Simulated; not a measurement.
# O8Pd2Bi2, a composed functional +U: a self-consistent calculation at fixed positions

Program: an electronic-structure code (development build), plane waves with its own PAW datasets. The cell is a known structure type with other elements put in, at an estimated volume. It was generated, and needn't be a real material.

## Input

Lengths are in Å, energies in eV and positions fractional. Keys for the starting density, mixing and convergence are left out.

```yaml
crystal:
  lattice:
    - [3.797009, 0.0, 0.0]
    - [1.898505, -7.375436, 0.0]
    - [0.0, 0.0, -5.473469]
  atoms:
    - { symbol: O, position: [0.188, 0.624, 0.515] }
    - { symbol: O, position: [0.812, 0.376, 0.015] }
    - { symbol: O, position: [0.812, 0.376, 0.485] }
    - { symbol: O, position: [0.188, 0.624, 0.985] }
    - { symbol: Pd, position: [0.0839, 0.8322, 0.75] }
    - { symbol: Pd, position: [0.9161, 0.1678, 0.25] }
    - { symbol: Bi, position: [0.312, 0.376, 0.75] }
    - { symbol: Bi, position: [0.688, 0.624, 0.25] }
    - { symbol: O, position: [0.591, 0.818, 0.75] }
    - { symbol: O, position: [0.409, 0.182, 0.25] }
    - { symbol: O, position: [0.0, 0.0, 0.0] }
    - { symbol: O, position: [0.0, 0.0, 0.5] }
kpoints:
  mp_grid: { grid: [5, 3, 4], shift: [0.5, 0.0, 0.0] }
magnetization:
  spin_polarized: false
scf:
  occupations: { method: fermi_dirac }
  lower_state_search: "off"
hamiltonian:
  pseudopotentials: { kind: paw }
  xc: { exchange: { slater: 0.58, rpw86: 0.42 }, correlation: pbe }
  hubbard:
    projectors: all-electron-ortho-atomic
    sites: [{ species: Pd, l: d, u_eff: 3.62 }]
basis:
  ecutwfc: 420
```

## Result

- Free energy: -42611.6249 eV per cell, -3550.9687 eV per atom (its zero depends on the PAW datasets)
- Energy extrapolated to zero smearing: -42611.4582 eV per cell
- Valence electrons: 114
- k-points at the start of the run: 24
- Spin: not polarised

Electrons near each atom are the smooth valence density's integral over a sphere (radii in Å: O 0.95, Pd 1.40, Bi 1.40). The spheres may overlap, only waves up to 11 Å⁻¹ are summed, and the values aren't ionic charges.

| Atom | Electrons |
|---|---|
| O 1 | 5.63 |
| O 2 | 5.63 |
| O 3 | 5.63 |
| O 4 | 5.63 |
| Pd 5 | 18.48 |
| Pd 6 | 18.48 |
| Bi 7 | 12.68 |
| Bi 8 | 12.68 |
| O 9 | 5.61 |
| O 10 | 5.61 |
| O 11 | 5.67 |
| O 12 | 5.67 |

Eigenvalues of the Hubbard occupation matrices (for one spin):

- Pd 5 4d: 0.58 0.60 0.94 0.95 0.96
- Pd 6 4d: 0.58 0.60 0.94 0.95 0.96

Long-wave Fourier components of the smooth valence density, as its integral over the cell times exp(-iG·r), in electrons:

| h k l | d, Å | Re | Im |
|---|---|---|---|
| 0 1 0 | 7.375 | -2.38 | 0.00 |
| 0 1 1 | 4.395 | -20.7 | 0.00 |
| 0 1 -1 | 4.395 | 20.7 | 0.00 |
| 0 2 0 | 3.688 | -9.50 | 0.00 |
| 1 0 0 | 3.677 | 24.2 | 0.00 |
| 1 1 0 | 3.677 | 24.2 | 0.00 |
| 0 2 1 | 3.058 | -40.6 | 0.00 |
| 0 2 -1 | 3.058 | 40.6 | 0.00 |
| 1 0 1 | 3.052 | 23.0 | 0.00 |
| 1 0 -1 | 3.052 | -23.0 | 0.00 |
| 1 1 1 | 3.052 | -23.0 | 0.00 |
| 1 1 -1 | 3.052 | 23.0 | 0.00 |
| 1 2 0 | 3.005 | 7.94 | 0.00 |
| 1 -1 0 | 3.005 | 7.94 | 0.00 |

This state isn't known to be the ground state.
